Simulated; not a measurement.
# Bi2Mg2Ba, a composed functional: a self-consistent calculation at fixed positions

Program: an electronic-structure code (development build), plane waves with its own PAW datasets. The cell is a known structure type with other elements put in, at an estimated volume, with no exact symmetry. It was generated, and needn't be a real material.

## Input

Lengths are in Å, energies in eV and positions fractional. Keys for the starting density, mixing and convergence are left out.

```yaml
crystal:
  lattice:
    - [2.43329368, 4.25095863, -0.07567729]
    - [-2.51041721, 4.29548638, -0.02092303]
    - [-0.09260955, -0.09433112, 8.39659314]
  atoms:
    - { symbol: Bi, position: [0.329155, 0.387052, 0.264767] }
    - { symbol: Bi, position: [0.664506, 0.707867, 0.752405] }
    - { symbol: Mg, position: [0.381685, 0.292303, 0.636289] }
    - { symbol: Mg, position: [0.595906, 0.675661, 0.391522] }
    - { symbol: Ba, position: [0.965113, 0.051194, 0.010415] }
kpoints:
  mp_grid: { grid: [4, 4, 2], shift: [0.5, 0.5, 0.5] }
magnetization:
  spin_polarized: false
scf:
  occupations: { method: gaussian, width: 0.043 }
  lower_state_search: "off"
hamiltonian:
  pseudopotentials: { kind: paw }
  xc: { exchange: rpw86, correlation: pbe }
basis:
  ecutwfc: 420
```

## Result

- Free energy: -34839.5670 eV per cell, -6967.9134 eV per atom (its zero depends on the PAW datasets)
- Energy extrapolated to zero smearing: -34839.5670 eV per cell
- Valence electrons: 60
- k-points at the start of the run: 16
- Spin: not polarised

Electrons near each atom are the smooth valence density's integral over a sphere (radii in Å: Bi 1.40, Mg 1.40, Ba 1.40). The spheres may overlap, only waves up to 11 Å⁻¹ are summed, and the values aren't ionic charges.

| Atom | Electrons |
|---|---|
| Bi 1 | 13.03 |
| Bi 2 | 13.02 |
| Mg 3 | 8.84 |
| Mg 4 | 8.88 |
| Ba 5 | 7.35 |

Long-wave Fourier components of the smooth valence density, as the integral over the cell of the density times exp(-iG·r), in electrons:

| h k l | d, Å | Re | Im |
|---|---|---|---|
| 0 0 1 | 8.393 | -6.07 | 0.66 |
| 0 1 0 | 4.312 | -11.5 | 1.08 |
| 1 1 0 | 4.272 | -9.02 | 1.43 |
| 1 0 0 | 4.244 | -17.8 | 0.10 |
| 0 0 2 | 4.197 | -15.2 | 1.49 |
| 0 1 1 | 3.848 | 3.17 | 4.02 |
| 1 1 -1 | 3.843 | 1.31 | 7.16 |
| 1 0 -1 | 3.835 | 24.3 | 3.00 |
| 0 1 -1 | 3.823 | 15.5 | -6.58 |
| 1 1 1 | 3.772 | 14.6 | -7.20 |
| 1 0 1 | 3.742 | 3.47 | 1.03 |
| 1 0 -2 | 3.031 | 18.2 | 4.10 |
| 1 1 -2 | 3.029 | -0.90 | -6.03 |
| 0 1 2 | 3.020 | -1.50 | -4.30 |

This state isn't known to be the ground state.
